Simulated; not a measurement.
# Cu4F8, r2SCAN: a self-consistent calculation at fixed positions

Program: an electronic-structure code (development build), plane waves with its own PAW datasets. The cell matches entry 9009094 of the Crystallography Open Database, at 1.028 times its volume per atom.

## Input

Lengths are in Å, energies in eV and positions fractional. Keys for the starting density, mixing and convergence are left out.

```yaml
crystal:
  lattice:
    - [4.24318235, 0.0, 3.327963]
    - [0.0, 4.58189979, 0.0]
    - [5.02154014, 0.0, -3.327963]
  atoms:
    - { symbol: Cu, position: [0.0, 0.0, 0.0] }
    - { symbol: Cu, position: [0.5, 0.0, 0.5] }
    - { symbol: Cu, position: [0.0, 0.5, 0.5] }
    - { symbol: Cu, position: [0.5, 0.5, 0.0] }
    - { symbol: F, position: [0.172, 0.3, 0.128] }
    - { symbol: F, position: [0.672, 0.3, 0.628] }
    - { symbol: F, position: [0.328, 0.8, 0.872] }
    - { symbol: F, position: [0.828, 0.8, 0.372] }
    - { symbol: F, position: [0.328, 0.7, 0.372] }
    - { symbol: F, position: [0.828, 0.7, 0.872] }
    - { symbol: F, position: [0.172, 0.2, 0.628] }
    - { symbol: F, position: [0.672, 0.2, 0.128] }
kpoints:
  mp_grid: { grid: [4, 4, 3], shift: [0.5, 0.5, 0.0] }
magnetization:
  spin_polarized: true
scf:
  occupations: { method: gaussian, width: 0.2349 }
hamiltonian:
  pseudopotentials: { kind: paw }
  xc: r2scan
basis:
  ecutwfc: 500
```

## Result

- Free energy: -33001.7154 eV per cell, -2750.1429 eV per atom (its zero depends on the PAW datasets)
- Energy extrapolated to zero smearing: -33001.7154 eV per cell
- Valence electrons: 132
- k-points at the start of the run: 24 (the crystal's symmetry wasn't imposed)
- Spin: collinear
- Total spin moment of the cell: about 0.0 μB

Electrons near each atom are the smooth valence density's integral over a sphere (radii in Å: Cu 1.40, F 0.96). The spheres may overlap, only waves up to 11 Å⁻¹ are summed, and the values aren't ionic charges. The spin moments are the program's own, from other spheres that don't overlap.

| Atom | Electrons | Spin moment, μB |
|---|---|---|
| Cu 1 | 18.72 | -0.75 |
| Cu 2 | 18.72 | 0.75 |
| Cu 3 | 18.72 | -0.75 |
| Cu 4 | 18.72 | 0.75 |
| F 5 | 6.74 | 0.00 |
| F 6 | 6.74 | 0.00 |
| F 7 | 6.74 | 0.00 |
| F 8 | 6.74 | 0.00 |
| F 9 | 6.74 | 0.00 |
| F 10 | 6.74 | 0.00 |
| F 11 | 6.74 | 0.00 |
| F 12 | 6.74 | 0.00 |

Long-wave Fourier components of the smooth valence density, as its integral over the cell times exp(-iG·r), in electrons:

| h k l | d, Å | Re | Im |
|---|---|---|---|
| 1 1 1 | 3.247 | 63.5 | 0.00 |
| 1 -1 1 | 3.247 | 63.5 | 0.00 |
| 0 0 2 | 2.859 | 54.6 | 0.00 |
| 1 1 -1 | 2.693 | 42.5 | 0.00 |
| 1 -1 -1 | 2.693 | 42.5 | 0.00 |
| 2 0 0 | 2.559 | 31.3 | 0.00 |
| 0 1 2 | 2.425 | -36.2 | 0.00 |
| 0 1 -2 | 2.425 | 36.2 | 0.00 |
| 2 0 2 | 2.300 | 20.7 | 0.00 |
| 0 2 0 | 2.291 | 20.7 | 0.00 |
| 2 1 0 | 2.234 | -28.3 | 0.00 |
| 2 -1 0 | 2.234 | 28.3 | 0.00 |
| 2 1 2 | 2.056 | 18.6 | 0.00 |
| 2 -1 2 | 2.056 | -18.6 | 0.00 |

This state isn't known to be the ground state.
